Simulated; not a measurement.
# Mg6Sb4, a composed functional: a self-consistent calculation at fixed positions

Program: an electronic-structure code (development build), plane waves with its own PAW datasets. The cell is strained, with displaced atoms. It was generated, and needn't be a real material.

## Input

Lengths are in Å, energies in eV and positions fractional. Keys for the starting density, mixing and convergence are left out.

```yaml
crystal:
  lattice:
    - [6.776865, 4.178629, -0.341419]
    - [-2.222068, 4.114739, -0.10313]
    - [-0.188343, -0.296989, 7.3004]
  atoms:
    - { symbol: Mg, position: [0.047045, 0.945713, 0.984661] }
    - { symbol: Mg, position: [0.507801, 0.491864, 0.966063] }
    - { symbol: Sb, position: [0.163068, 0.480103, 0.22177] }
    - { symbol: Sb, position: [0.658588, 0.003687, 0.224842] }
    - { symbol: Sb, position: [0.31208, 0.026247, 0.756376] }
    - { symbol: Sb, position: [0.851963, 0.505255, 0.773066] }
    - { symbol: Mg, position: [0.148068, 0.474168, 0.603873] }
    - { symbol: Mg, position: [0.661333, 0.970597, 0.653489] }
    - { symbol: Mg, position: [0.338064, 0.016018, 0.379138] }
    - { symbol: Mg, position: [0.825938, 0.484208, 0.346886] }
kpoints:
  mp_grid: { grid: [3, 4, 3], shift: [0.5, 0.0, 0.5] }
magnetization:
  spin_polarized: false
scf:
  occupations: { method: fermi_dirac, width: 0.019 }
  lower_state_search: "off"
hamiltonian:
  pseudopotentials: { kind: paw }
  xc: { exchange: { rpbe: 0.78, rpw86: 0.22 }, correlation: lda }
basis:
  ecutwfc: 420
```

## Result

- Free energy: -37888.3792 eV per cell, -3788.8379 eV per atom (its zero depends on the PAW datasets)
- Energy extrapolated to zero smearing: -37888.3792 eV per cell
- Valence electrons: 120
- k-points at the start of the run: 19
- Spin: not polarised

Electrons near each atom are the smooth valence density's integral over a sphere (radii in Å: Mg 1.40, Sb 1.40). The spheres may overlap, only waves up to 11 Å⁻¹ are summed, and the values aren't ionic charges.

| Atom | Electrons |
|---|---|
| Mg 1 | 8.76 |
| Mg 2 | 8.65 |
| Sb 3 | 13.33 |
| Sb 4 | 13.28 |
| Sb 5 | 13.36 |
| Sb 6 | 13.31 |
| Mg 7 | 9.01 |
| Mg 8 | 8.85 |
| Mg 9 | 8.93 |
| Mg 10 | 8.89 |

Long-wave Fourier components of the smooth valence density, as its integral over the cell times exp(-iG·r), in electrons:

| h k l | d, Å | Re | Im |
|---|---|---|---|
| 1 0 0 | 7.928 | 2.32 | -3.35 |
| 0 0 1 | 7.276 | 0.64 | 2.23 |
| 1 0 -1 | 5.599 | -0.78 | -0.30 |
| 1 0 1 | 5.150 | 1.32 | 2.12 |
| 0 1 0 | 4.666 | -0.56 | -2.46 |
| 1 1 0 | 4.120 | -29.0 | -1.90 |
| 0 1 -1 | 4.002 | 0.90 | 1.57 |
| 2 0 0 | 3.964 | -20.0 | -7.82 |
| 1 -1 0 | 3.928 | -19.4 | -5.48 |
| 0 1 1 | 3.857 | -2.96 | 4.70 |
| 1 1 -1 | 3.714 | 8.30 | 2.61 |
| 0 0 2 | 3.638 | -28.5 | 1.89 |
| 2 0 -1 | 3.610 | 35.1 | -7.84 |
| 1 1 1 | 3.469 | 38.8 | 2.74 |

This state isn't known to be the ground state.
